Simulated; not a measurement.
# ScN, PBE: a self-consistent calculation at fixed positions

Program: an electronic-structure code (development build), plane waves with its own PAW datasets. The cell is a known structure type with other elements put in, then strained and with its atoms displaced. It was generated, and needn't be a real material.

## Input

Lengths are in Å, energies in eV and positions fractional. Keys for the starting density, mixing and convergence are left out.

```yaml
crystal:
  lattice:
    - [0.031783, 2.25274, 2.249185]
    - [2.265642, 0.041684, 2.239284]
    - [2.307573, 2.28477, -0.000248]
  atoms:
    - { symbol: Sc, position: [0.526819, 0.482658, 0.481404] }
    - { symbol: "N", position: [0.996874, 0.006844, 0.002614] }
kpoints:
  mp_grid: { grid: [7, 7, 7], shift: [0.0, 0.5, 0.5] }
magnetization:
  spin_polarized: false
scf:
  occupations: { method: fermi_dirac }
  lower_state_search: "off"
hamiltonian:
  pseudopotentials: { kind: paw }
  xc: pbe
basis:
  ecutwfc: 420
```

## Result

- Free energy: -2523.5968 eV per cell, -1261.7984 eV per atom (its zero depends on the PAW datasets)
- Energy extrapolated to zero smearing: -2523.5960 eV per cell
- Valence electrons: 16
- k-points at the start of the run: 172
- Spin: not polarised

Electrons near each atom are the smooth valence density's integral over a sphere (radii in Å: Sc 1.40, N 1.02). The spheres may overlap, only waves up to 11 Å⁻¹ are summed, and the values aren't ionic charges.

| Atom | Electrons |
|---|---|
| Sc 1 | 9.97 |
| N 2 | 4.91 |

Long-wave Fourier components of the smooth valence density, as the integral over the cell of the density times exp(-iG·r), in electrons:

| h k l | d, Å | Re | Im |
|---|---|---|---|
| 0 0 1 | 2.631 | -2.49 | -0.71 |
| 1 1 1 | 2.631 | -2.52 | -0.45 |
| 1 0 0 | 2.582 | -2.42 | 1.00 |
| 0 1 0 | 2.567 | -2.46 | -0.73 |
| 0 1 1 | 2.270 | 7.27 | 0.90 |
| 1 0 1 | 2.247 | 7.29 | -0.23 |
| 1 1 0 | 2.244 | 7.27 | -0.34 |
| 1 1 2 | 1.624 | 4.05 | 0.42 |
| 1 0 -1 | 1.600 | 3.85 | -0.72 |
| 1 2 1 | 1.592 | 3.88 | 0.35 |
| 2 1 1 | 1.591 | 3.89 | -0.32 |
| 0 1 -1 | 1.584 | 3.87 | -0.05 |
| 1 -1 0 | 1.571 | 3.69 | -0.65 |
| 0 1 2 | 1.380 | -1.07 | -0.71 |

This state isn't known to be the ground state.
